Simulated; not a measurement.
# IrMn3N, a composed functional: a self-consistent calculation at fixed positions

Program: an electronic-structure code (development build), plane waves with its own PAW datasets. The cell matches entry 1009040 of the Crystallography Open Database, at 1.005 times its volume per atom.

## Input

Lengths are in Å, energies in eV and positions fractional. Keys for the starting density, mixing and convergence are left out.

```yaml
crystal:
  lattice:
    - [3.920067, 0.0, 0.0]
    - [0.0, 3.920067, 0.0]
    - [0.0, 0.0, 3.920067]
  atoms:
    - { symbol: Ir, position: [0.0, 0.0, 0.0], spin: 1.0 }
    - { symbol: Mn, position: [0.0, 0.5, 0.5], spin: 4.5 }
    - { symbol: Mn, position: [0.5, 0.0, 0.5], spin: 4.5 }
    - { symbol: Mn, position: [0.5, 0.5, 0.0], spin: 4.5 }
    - { symbol: "N", position: [0.5, 0.5, 0.5] }
kpoints:
  mp_grid: { grid: [3, 3, 3], shift: [0, 0, 0] }
magnetization:
  spin_polarized: true
scf:
  occupations: { method: gaussian, width: 0.011 }
hamiltonian:
  pseudopotentials: { kind: paw }
  xc: { preset: r2scan0, exx: 0.164 }
basis:
  ecutwfc: 500
```

## Result

The hybrid ran on the mesh above. Its free energy and density were then corrected to a 5×5×5 mesh, by adding the change that an r2SCAN run showed between the two meshes.

- Free energy: -24041.8468 eV per cell, -4808.3694 eV per atom (its zero depends on the PAW datasets)
- Valence electrons: 67
- Spin: collinear
- Total spin moment of the cell: about 4.3 μB

Electrons near each atom are the smooth valence density's integral over a sphere (radii in Å: Ir 1.40, Mn 1.40, N 1.02). The spheres may overlap, only waves up to 11 Å⁻¹ are summed, and the values aren't ionic charges. The spin moments are the program's own, from other spheres that don't overlap.

| Atom | Electrons | Spin moment, μB |
|---|---|---|
| Ir 1 | 16.08 | 0.42 |
| Mn 2 | 14.86 | -3.31 |
| Mn 3 | 14.86 | 3.41 |
| Mn 4 | 14.86 | 3.41 |
| N 5 | 5.27 | -0.04 |

Long-wave Fourier components of the smooth valence density, as its integral over the cell times exp(-iG·r), in electrons:

| h k l | d, Å | Re | Im |
|---|---|---|---|
| 0 0 1 | 3.920 | -3.42 | 0.00 |
| 0 1 0 | 3.920 | -3.42 | 0.00 |
| 1 0 0 | 3.920 | -3.39 | 0.00 |
| 0 1 1 | 2.772 | 2.47 | 0.00 |
| 0 1 -1 | 2.772 | 2.49 | 0.00 |
| 1 0 1 | 2.772 | 2.54 | 0.00 |
| 1 0 -1 | 2.772 | 2.54 | 0.00 |
| 1 1 0 | 2.772 | 2.54 | 0.00 |
| 1 -1 0 | 2.772 | 2.54 | 0.00 |
| 1 1 1 | 2.263 | 29.6 | 0.00 |
| 1 1 -1 | 2.263 | 29.6 | 0.00 |
| 1 -1 1 | 2.263 | 29.6 | 0.00 |
| 1 -1 -1 | 2.263 | 29.6 | 0.00 |
| 0 0 2 | 1.960 | 29.6 | 0.00 |

This state isn't known to be the ground state.
